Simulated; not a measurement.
# Cu8Se6K2, r2SCAN: a self-consistent calculation at fixed positions

Program: an electronic-structure code (development build), plane waves with its own PAW datasets. The cell matches entry 2008300 of the Crystallography Open Database, at 1.026 times its volume per atom.

## Input

Lengths are in Å, energies in eV and positions fractional. Keys for the starting density, mixing and convergence are left out.

```yaml
crystal:
  lattice:
    - [4.05283966, 0.0, 9.80232944]
    - [0.0, 4.05283966, 0.0]
    - [4.05283966, 0.0, -9.80232944]
  atoms:
    - { symbol: Cu, position: [0.08073, 0.5, 0.91927] }
    - { symbol: Cu, position: [0.58073, 0.5, 0.41927] }
    - { symbol: Cu, position: [0.33073, 0.0, 0.16927] }
    - { symbol: Cu, position: [0.83073, 0.0, 0.66927] }
    - { symbol: Cu, position: [0.41927, 0.5, 0.58073] }
    - { symbol: Cu, position: [0.91927, 0.5, 0.08073] }
    - { symbol: Cu, position: [0.16927, 0.0, 0.33073] }
    - { symbol: Cu, position: [0.66927, 0.0, 0.83073] }
    - { symbol: Se, position: [0.25, 0.5, 0.25] }
    - { symbol: Se, position: [0.75, 0.5, 0.75] }
    - { symbol: Se, position: [0.150545, 0.0, 0.849455] }
    - { symbol: Se, position: [0.650545, 0.0, 0.349455] }
    - { symbol: Se, position: [0.349455, 0.0, 0.650545] }
    - { symbol: Se, position: [0.849455, 0.0, 0.150545] }
    - { symbol: K, position: [0.0, 0.5, 0.5] }
    - { symbol: K, position: [0.5, 0.5, 0.0] }
kpoints:
  mp_grid: { grid: [3, 5, 3], shift: [0.5, 0.5, 0.5] }
magnetization:
  spin_polarized: true
scf:
  occupations: { method: fermi_dirac, width: 0.015 }
hamiltonian:
  pseudopotentials: { kind: paw }
  xc: r2scan
basis:
  ecutwfc: 500
```

## Result

- Free energy: -89010.7313 eV per cell, -5563.1707 eV per atom (its zero depends on the PAW datasets)
- Energy extrapolated to zero smearing: -89010.7274 eV per cell
- Valence electrons: 266
- k-points at the start of the run: 12
- Spin: collinear, with every site's spin moment under 0.01 μB

Electrons near each atom are the smooth valence density's integral over a sphere (radii in Å: Cu 1.40, Se 1.40, K 1.40). The spheres may overlap, only waves up to 11 Å⁻¹ are summed, and the values aren't ionic charges.

| Atom | Electrons |
|---|---|
| Cu 1 | 18.47 |
| Cu 2 | 18.47 |
| Cu 3 | 18.47 |
| Cu 4 | 18.47 |
| Cu 5 | 18.47 |
| Cu 6 | 18.47 |
| Cu 7 | 18.47 |
| Cu 8 | 18.47 |
| Se 9 | 15.23 |
| Se 10 | 15.23 |
| Se 11 | 15.13 |
| Se 12 | 15.13 |
| Se 13 | 15.13 |
| Se 14 | 15.13 |
| K 15 | 7.79 |
| K 16 | 7.79 |

Long-wave Fourier components of the smooth valence density, as its integral over the cell times exp(-iG·r), in electrons:

| h k l | d, Å | Re | Im |
|---|---|---|---|
| 1 0 -1 | 9.802 | 72.6 | 0.00 |
| 2 0 -2 | 4.901 | -63.1 | 0.00 |
| 1 0 1 | 4.053 | 13.3 | 0.00 |
| 0 1 0 | 4.053 | 13.3 | 0.00 |
| 2 0 0 | 3.745 | -28.3 | 0.00 |
| 0 0 2 | 3.745 | -28.3 | 0.00 |
| 1 1 -1 | 3.745 | -28.3 | 0.00 |
| 1 -1 -1 | 3.745 | -28.3 | 0.00 |
| 3 0 -3 | 3.267 | -70.3 | 0.00 |
| 1 0 -3 | 3.123 | -68.4 | 0.00 |
| 2 1 -2 | 3.123 | -68.4 | 0.00 |
| 2 -1 -2 | 3.123 | -68.4 | 0.00 |
| 3 0 -1 | 3.123 | -68.4 | 0.00 |
| 1 1 1 | 2.866 | -41.1 | 0.00 |

This state isn't known to be the ground state.
